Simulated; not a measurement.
# Na4S2O6, r2SCAN: a self-consistent calculation at fixed positions

Program: an electronic-structure code (development build), plane waves with its own PAW datasets. The cell matches entry 1010523 of the Crystallography Open Database, at 1.018 times its volume per atom.

## Input

Lengths are in Å, energies in eV and positions fractional. Keys for the starting density, mixing and convergence are left out.

```yaml
crystal:
  lattice:
    - [2.736382, 4.739548, 0.0]
    - [-2.736382, 4.739548, 0.0]
    - [0.0, 0.0, 6.168803]
  atoms:
    - { symbol: Na, position: [0.0, 0.0, 0.0] }
    - { symbol: Na, position: [0.0, 0.0, 0.5] }
    - { symbol: Na, position: [0.3333, 0.3334, 0.6667] }
    - { symbol: Na, position: [0.6667, 0.6666, 0.3333] }
    - { symbol: S, position: [0.3333, 0.3334, 0.1667] }
    - { symbol: S, position: [0.6667, 0.6666, 0.8333] }
    - { symbol: O, position: [0.139, 0.264, 0.25] }
    - { symbol: O, position: [0.597, 0.139, 0.25] }
    - { symbol: O, position: [0.264, 0.597, 0.25] }
    - { symbol: O, position: [0.861, 0.736, 0.75] }
    - { symbol: O, position: [0.403, 0.861, 0.75] }
    - { symbol: O, position: [0.736, 0.403, 0.75] }
kpoints:
  mp_grid: { grid: [4, 4, 3], shift: [0.0, 0.0, 0.5] }
magnetization:
  spin_polarized: false
scf:
  occupations: { method: fermi_dirac }
  lower_state_search: "off"
hamiltonian:
  pseudopotentials: { kind: paw }
  xc: r2scan
total_charge: -1
basis:
  ecutwfc: 500
```

## Result

- Free energy: -11170.3282 eV per cell, -930.8607 eV per atom (its zero depends on the PAW datasets)
- Energy extrapolated to zero smearing: -11170.2877 eV per cell
- Valence electrons: 85
- k-points at the start of the run: 26
- Spin: not polarised

Electrons near each atom are the smooth valence density's integral over a sphere (radii in Å: Na 1.40, S 1.32, O 0.95). The spheres may overlap, only waves up to 11 Å⁻¹ are summed, and the values aren't ionic charges.

| Atom | Electrons |
|---|---|
| Na 1 | 8.34 |
| Na 2 | 8.36 |
| Na 3 | 8.33 |
| Na 4 | 8.33 |
| S 5 | 10.44 |
| S 6 | 10.44 |
| O 7 | 6.14 |
| O 8 | 6.14 |
| O 9 | 6.15 |
| O 10 | 6.14 |
| O 11 | 6.14 |
| O 12 | 6.15 |

Long-wave Fourier components of the smooth valence density, as its integral over the cell times exp(-iG·r), in electrons:

| h k l | d, Å | Re | Im |
|---|---|---|---|
| 0 0 1 | 6.169 | -3.23 | 0.00 |
| 0 1 0 | 4.740 | 0.69 | 0.00 |
| 1 0 0 | 4.740 | 0.70 | 0.00 |
| 1 1 0 | 4.739 | 0.70 | 0.00 |
| 0 1 1 | 3.758 | -4.14 | 0.00 |
| 0 1 -1 | 3.758 | 7.79 | 0.00 |
| 1 0 1 | 3.758 | -4.14 | 0.00 |
| 1 0 -1 | 3.758 | 7.78 | 0.00 |
| 1 1 1 | 3.758 | 7.78 | 0.00 |
| 1 1 -1 | 3.758 | -4.14 | 0.00 |
| 0 0 2 | 3.084 | -22.8 | 0.00 |
| 1 -1 0 | 2.736 | 23.3 | 0.00 |
| 1 2 0 | 2.736 | 23.3 | 0.00 |
| 2 1 0 | 2.736 | 23.3 | 0.00 |

This state isn't known to be the ground state.
